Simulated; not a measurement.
# Zn2Te2Ca, r2SCAN: a self-consistent calculation at fixed positions

Program: an electronic-structure code (development build), plane waves with its own PAW datasets. The cell is a known structure type with other elements put in, at an estimated volume, with no exact symmetry. It was generated, and needn't be a real material.

## Input

Lengths are in Å, energies in eV and positions fractional. Keys for the starting density, mixing and convergence are left out.

```yaml
crystal:
  lattice:
    - [2.20569165, 3.88894323, -0.06472456]
    - [-2.41984382, 4.01258393, -0.17777663]
    - [0.19138716, -0.23702188, 7.51843968]
  atoms:
    - { symbol: Zn, position: [0.349806, 0.297185, 0.623076] }
    - { symbol: Zn, position: [0.623868, 0.66594, 0.352417] }
    - { symbol: Te, position: [0.322961, 0.348852, 0.262219] }
    - { symbol: Te, position: [0.675049, 0.67362, 0.727171] }
    - { symbol: Ca, position: [0.001322, 0.041615, 0.008581] }
kpoints:
  mp_grid: { grid: [5, 5, 3], shift: [0.0, 0.0, 0.0] }
magnetization:
  spin_polarized: false
scf:
  occupations: { method: fermi_dirac }
  lower_state_search: "off"
hamiltonian:
  pseudopotentials: { kind: paw }
  xc: r2scan
basis:
  ecutwfc: 500
```

## Result

- Free energy: -22464.6706 eV per cell, -4492.9341 eV per atom (its zero depends on the PAW datasets)
- Energy extrapolated to zero smearing: -22464.6243 eV per cell
- Valence electrons: 66
- k-points at the start of the run: 38
- Spin: not polarised

Electrons near each atom are the smooth valence density's integral over a sphere (radii in Å: Zn 1.40, Te 1.40, Ca 1.40). The spheres may overlap, only waves up to 11 Å⁻¹ are summed, and the values aren't ionic charges.

| Atom | Electrons |
|---|---|
| Zn 1 | 11.15 |
| Zn 2 | 11.23 |
| Te 3 | 14.24 |
| Te 4 | 14.16 |
| Ca 5 | 8.34 |

Long-wave Fourier components of the smooth valence density, as its integral over the cell times exp(-iG·r), in electrons:

| h k l | d, Å | Re | Im |
|---|---|---|---|
| 0 0 1 | 7.501 | -9.17 | -1.72 |
| 0 1 0 | 4.076 | -13.3 | -1.80 |
| 1 1 0 | 3.941 | -13.8 | -2.66 |
| 1 0 0 | 3.897 | -15.9 | -1.14 |
| 0 0 2 | 3.751 | -17.7 | -2.56 |
| 0 1 -1 | 3.696 | 18.2 | -3.71 |
| 1 1 -1 | 3.579 | 6.86 | 2.43 |
| 0 1 1 | 3.477 | 6.14 | 2.00 |
| 1 0 1 | 3.473 | 6.35 | 1.79 |
| 1 0 -1 | 3.444 | 23.3 | -0.27 |
| 1 1 1 | 3.405 | 17.7 | -4.46 |
| 0 1 -2 | 2.866 | 26.9 | -2.21 |
| 1 1 -2 | 2.803 | 3.84 | -3.06 |
| 1 0 2 | 2.716 | 5.52 | -2.31 |

This state isn't known to be the ground state.
